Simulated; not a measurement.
# AuMg, PBE: a self-consistent calculation at fixed positions

Program: an electronic-structure code (development build), plane waves with its own PAW datasets. The cell is strained, with displaced atoms. It was generated, and needn't be a real material.

## Input

Lengths are in Å, energies in eV and positions fractional. Keys for the starting density, mixing and convergence are left out.

```yaml
crystal:
  lattice:
    - [3.324627, 0.008323, -0.034168]
    - [0.008323, 3.451253, 0.07737]
    - [-0.034168, 0.07737, 3.320562]
  atoms:
    - { symbol: Au, position: [0.128362, 0.966851, 0.982652] }
    - { symbol: Mg, position: [0.496595, 0.474328, 0.47409] }
kpoints:
  mp_grid: { grid: [5, 5, 5], shift: [0.0, 0.5, 0.0] }
magnetization:
  spin_polarized: false
scf:
  occupations: { method: fermi_dirac, width: 0.0104 }
  lower_state_search: "off"
hamiltonian:
  pseudopotentials: { kind: paw }
  xc: pbe
basis:
  ecutwfc: 420
```

## Result

- Free energy: -15074.0642 eV per cell, -7537.0321 eV per atom (its zero depends on the PAW datasets)
- Energy extrapolated to zero smearing: -15074.0639 eV per cell
- Valence electrons: 29
- k-points at the start of the run: 63
- Spin: not polarised

Electrons near each atom are the smooth valence density's integral over a sphere (radii in Å: Au 1.40, Mg 1.40). The spheres may overlap, only waves up to 11 Å⁻¹ are summed, and the values aren't ionic charges.

| Atom | Electrons |
|---|---|
| Au 1 | 17.87 |
| Mg 2 | 9.06 |

Long-wave Fourier components of the smooth valence density, as its integral over the cell times exp(-iG·r), in electrons:

| h k l | d, Å | Re | Im |
|---|---|---|---|
| 0 1 0 | 3.449 | 5.39 | 1.51 |
| 1 0 0 | 3.324 | 1.38 | -9.44 |
| 0 0 1 | 3.317 | 5.36 | 0.18 |
| 0 1 1 | 2.447 | 15.0 | 4.98 |
| 1 1 0 | 2.400 | 13.8 | -4.01 |
| 1 -1 0 | 2.386 | 11.1 | -8.61 |
| 1 0 -1 | 2.373 | 11.8 | -8.06 |
| 0 1 -1 | 2.338 | 15.1 | 0.87 |
| 1 0 1 | 2.324 | 12.9 | -4.51 |
| 1 -1 -1 | 1.982 | -2.50 | -4.53 |
| 1 1 1 | 1.960 | 0.62 | -5.13 |
| 1 1 -1 | 1.929 | -0.62 | -4.39 |
| 1 -1 1 | 1.896 | -1.63 | -5.15 |
| 0 2 0 | 1.724 | 9.78 | 3.79 |

This state isn't known to be the ground state.
